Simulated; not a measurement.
# Ce2H4C4, a composed functional: a self-consistent calculation at fixed positions

Program: an electronic-structure code (development build), plane waves with its own PAW datasets. The cell is a known structure type with other elements put in, at an estimated volume. It was generated, and needn't be a real material.

## Input

Lengths are in Å, energies in eV and positions fractional. Keys for the starting density, mixing and convergence are left out.

```yaml
crystal:
  lattice:
    - [5.370924, 0.0, 0.0]
    - [0.0, 5.370924, 0.0]
    - [0.0, 0.0, 3.935927]
  atoms:
    - { symbol: Ce, position: [0.0, 0.0, 0.0], spin: 1.0 }
    - { symbol: Ce, position: [0.5, 0.5, 0.0], spin: 1.0 }
    - { symbol: H, position: [0.3613, 0.8613, 0.5] }
    - { symbol: H, position: [0.1387, 0.3613, 0.5] }
    - { symbol: H, position: [0.6387, 0.1387, 0.5] }
    - { symbol: H, position: [0.8613, 0.6387, 0.5] }
    - { symbol: C, position: [0.1601, 0.6601, 0.5] }
    - { symbol: C, position: [0.3399, 0.1601, 0.5] }
    - { symbol: C, position: [0.8399, 0.3399, 0.5] }
    - { symbol: C, position: [0.6601, 0.8399, 0.5] }
kpoints:
  mp_grid: { grid: [4, 4, 5], shift: [0.0, 0.0, 0.0] }
magnetization:
  spin_polarized: true
scf:
  occupations: { method: fermi_dirac, width: 0.1041 }
hamiltonian:
  pseudopotentials: { kind: paw }
  xc: { exchange: b88, correlation: lyp }
basis:
  ecutwfc: 420
```

## Result

- Free energy: -14250.4828 eV per cell, -1425.0483 eV per atom (its zero depends on the PAW datasets)
- Energy extrapolated to zero smearing: -14250.3500 eV per cell
- Valence electrons: 44
- k-points at the start of the run: 18
- Spin: collinear, with every site's spin moment under 0.01 μB

Electrons near each atom are the smooth valence density's integral over a sphere (radii in Å: Ce 1.40, H 0.66, C 1.06). The spheres may overlap, only waves up to 11 Å⁻¹ are summed, and the values aren't ionic charges.

| Atom | Electrons |
|---|---|
| Ce 1 | 9.25 |
| Ce 2 | 9.25 |
| H 3 | 0.61 |
| H 4 | 0.61 |
| H 5 | 0.61 |
| H 6 | 0.61 |
| C 7 | 3.51 |
| C 8 | 3.51 |
| C 9 | 3.51 |
| C 10 | 3.51 |

Long-wave Fourier components of the smooth valence density, as its integral over the cell times exp(-iG·r), in electrons:

| h k l | d, Å | Re | Im |
|---|---|---|---|
| 0 0 1 | 3.936 | -1.70 | 0.00 |
| 1 1 0 | 3.798 | 8.25 | 0.00 |
| 1 -1 0 | 3.798 | 8.25 | 0.00 |
| 1 1 1 | 2.733 | 10.9 | 0.00 |
| 1 1 -1 | 2.733 | 10.9 | 0.00 |
| 1 -1 1 | 2.733 | 10.9 | 0.00 |
| 1 -1 -1 | 2.733 | 10.9 | 0.00 |
| 0 2 0 | 2.686 | 3.39 | 0.00 |
| 2 0 0 | 2.686 | 3.39 | 0.00 |
| 1 2 0 | 2.402 | -4.21 | 0.00 |
| 1 -2 0 | 2.402 | 4.21 | 0.00 |
| 2 1 0 | 2.402 | 4.21 | 0.00 |
| 2 -1 0 | 2.402 | -4.21 | 0.00 |
| 0 2 1 | 2.218 | 7.52 | 0.00 |

This state isn't known to be the ground state. An open f shell has many self-consistent states, and a run often ends in a higher one.
